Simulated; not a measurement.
# NiFN3H9, r2SCAN: a self-consistent calculation at fixed positions

Program: an electronic-structure code (development build), plane waves with its own PAW datasets. The system is an isolated atom, molecule or cluster in a periodic box.

## Input

Lengths are in Å, energies in eV and positions fractional. Keys for the starting density, mixing and convergence are left out.

```yaml
crystal:
  lattice:
    - [14.316099, 0.0, 0.0]
    - [0.0, 14.316099, 0.0]
    - [0.0, 0.0, 14.316099]
  atoms:
    - { symbol: Ni, position: [0.5, 0.5, 0.5], spin: 2 }
    - { symbol: F, position: [0.622241474, 0.5, 0.5] }
    - { symbol: "N", position: [0.5, 0.639482341, 0.5] }
    - { symbol: H, position: [0.5, 0.665131787, 0.566471416] }
    - { symbol: H, position: [0.557565934, 0.665131787, 0.466764292] }
    - { symbol: H, position: [0.442434066, 0.665131787, 0.466764292] }
    - { symbol: "N", position: [0.360517659, 0.5, 0.5] }
    - { symbol: H, position: [0.334868213, 0.5, 0.566471416] }
    - { symbol: H, position: [0.334868213, 0.557565934, 0.466764292] }
    - { symbol: H, position: [0.334868213, 0.442434066, 0.466764292] }
    - { symbol: "N", position: [0.5, 0.360517659, 0.5] }
    - { symbol: H, position: [0.5, 0.334868213, 0.566471416] }
    - { symbol: H, position: [0.442434066, 0.334868213, 0.466764292] }
    - { symbol: H, position: [0.557565934, 0.334868213, 0.466764292] }
kpoints:
  mp_grid: { grid: [1, 1, 1], shift: [0.0, 0.0, 0.0] }
magnetization:
  spin_polarized: true
scf:
  occupations: { method: fermi_dirac }
hamiltonian:
  pseudopotentials: { kind: paw }
  xc: r2scan
basis:
  ecutwfc: 500
```

## Result

- Free energy: -7954.8861 eV per cell, -568.2062 eV per atom (its zero depends on the PAW datasets)
- Energy extrapolated to zero smearing: -7954.8763 eV per cell
- Valence electrons: 49
- k-points at the start of the run: 1
- Spin: collinear
- Total spin moment of the cell: about 1.0 μB

Electrons near each atom are the smooth valence density's integral over a sphere (radii in Å: Ni 1.38, F 0.96, N 1.02, H 0.66). The spheres may overlap, only waves up to 11 Å⁻¹ are summed, and the values aren't ionic charges. The spin moments are the program's own, from other spheres that don't overlap.

| Atom | Electrons | Spin moment, μB |
|---|---|---|
| Ni 1 | 18.37 | 0.95 |
| F 2 | 6.77 | 0.05 |
| N 3 | 5.51 | 0.01 |
| H 4 | 0.95 | 0.00 |
| H 5 | 0.95 | 0.00 |
| H 6 | 0.96 | 0.00 |
| N 7 | 5.51 | 0.01 |
| H 8 | 0.95 | 0.00 |
| H 9 | 0.96 | 0.00 |
| H 10 | 0.96 | 0.00 |
| N 11 | 5.51 | 0.01 |
| H 12 | 0.95 | 0.00 |
| H 13 | 0.96 | 0.00 |
| H 14 | 0.95 | 0.00 |

Long-wave Fourier components of the smooth valence density, as its integral over the cell times exp(-iG·r), in electrons:

| h k l | d, Å | Re | Im |
|---|---|---|---|
| 0 0 1 | 14.316 | -47.8 | -0.03 |
| 0 1 0 | 14.316 | -41.9 | 0.00 |
| 1 0 0 | 14.316 | -42.8 | -1.02 |
| 0 1 1 | 10.123 | 41.0 | 0.00 |
| 0 1 -1 | 10.123 | 41.0 | 0.00 |
| 1 0 1 | 10.123 | 41.8 | 0.87 |
| 1 0 -1 | 10.123 | 41.8 | 0.90 |
| 1 1 0 | 10.123 | 36.0 | 0.87 |
| 1 -1 0 | 10.123 | 36.0 | 0.87 |
| 1 1 1 | 8.265 | -35.3 | -0.73 |
| 1 1 -1 | 8.265 | -35.3 | -0.76 |
| 1 -1 1 | 8.265 | -35.3 | -0.73 |
| 1 -1 -1 | 8.265 | -35.3 | -0.76 |
| 0 0 2 | 7.158 | 44.6 | 0.15 |

This state isn't known to be the ground state.
